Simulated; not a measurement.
# Tl8Rb2Au2, r2SCAN: a self-consistent calculation at fixed positions

Program: an electronic-structure code (development build), plane waves with its own PAW datasets. The cell is a known structure type with other elements put in, at an estimated volume, with no exact symmetry. It was generated, and needn't be a real material.

## Input

Lengths are in Å, energies in eV and positions fractional. Keys for the starting density, mixing and convergence are left out.

```yaml
crystal:
  lattice:
    - [-0.11589922, 6.18648178, 0.06146844]
    - [1.45462911, -3.0560389, 6.34561907]
    - [10.00907253, -0.19166008, 0.02662892]
  atoms:
    - { symbol: Tl, position: [0.326174, 0.043109, 0.141136] }
    - { symbol: Tl, position: [0.780819, 0.965802, 0.354483] }
    - { symbol: Tl, position: [0.710826, 0.964687, 0.855846] }
    - { symbol: Tl, position: [0.204187, 0.032761, 0.646797] }
    - { symbol: Rb, position: [0.71853, 0.499634, 0.74522] }
    - { symbol: Rb, position: [0.276108, 0.511983, 0.244402] }
    - { symbol: Tl, position: [0.165709, 0.366129, 0.941352] }
    - { symbol: Tl, position: [0.289927, 0.615564, 0.570561] }
    - { symbol: Tl, position: [0.826546, 0.630324, 0.069488] }
    - { symbol: Tl, position: [0.691546, 0.373503, 0.43418] }
    - { symbol: Au, position: [0.996326, 0.010831, 0.998074] }
    - { symbol: Au, position: [0.517734, 0.016348, 0.503462] }
kpoints:
  mp_grid: { grid: [3, 3, 2], shift: [0.5, 0.0, 0.0] }
magnetization:
  spin_polarized: false
scf:
  occupations: { method: fermi_dirac }
  lower_state_search: "off"
hamiltonian:
  pseudopotentials: { kind: paw }
  xc: r2scan
basis:
  ecutwfc: 500
```

## Result

- Free energy: -124542.8345 eV per cell, -10378.5695 eV per atom (its zero depends on the PAW datasets)
- Energy extrapolated to zero smearing: -124542.7477 eV per cell
- Valence electrons: 160
- k-points at the start of the run: 10
- Spin: not polarised

Electrons near each atom are the smooth valence density's integral over a sphere (radii in Å: Tl 1.40, Rb 1.40, Au 1.40). The spheres may overlap, only waves up to 11 Å⁻¹ are summed, and the values aren't ionic charges.

| Atom | Electrons |
|---|---|
| Tl 1 | 11.41 |
| Tl 2 | 11.37 |
| Tl 3 | 11.67 |
| Tl 4 | 11.33 |
| Rb 5 | 7.49 |
| Rb 6 | 7.49 |
| Tl 7 | 11.58 |
| Tl 8 | 11.34 |
| Tl 9 | 11.42 |
| Tl 10 | 11.54 |
| Au 11 | 18.83 |
| Au 12 | 18.42 |

Long-wave Fourier components of the smooth valence density, as its integral over the cell times exp(-iG·r), in electrons:

| h k l | d, Å | Re | Im |
|---|---|---|---|
| 0 0 1 | 9.765 | 0.67 | 0.38 |
| 0 1 0 | 6.372 | 31.4 | -3.49 |
| 0 1 1 | 5.961 | 1.20 | 1.32 |
| 1 0 0 | 5.607 | -0.95 | 3.16 |
| 1 -1 0 | 5.519 | 6.05 | 2.23 |
| 1 -1 -1 | 5.099 | 42.5 | 0.09 |
| 1 0 1 | 4.989 | 41.9 | 0.83 |
| 0 0 2 | 4.883 | 35.9 | -2.51 |
| 0 1 -1 | 4.874 | 0.88 | -0.51 |
| 1 0 -1 | 4.745 | 34.7 | -3.67 |
| 1 -1 1 | 4.556 | 33.5 | 3.87 |
| 0 1 2 | 4.359 | 26.2 | -2.52 |
| 1 -1 -2 | 3.920 | 27.5 | -0.42 |
| 1 0 2 | 3.793 | -28.3 | 2.48 |

This state isn't known to be the ground state.
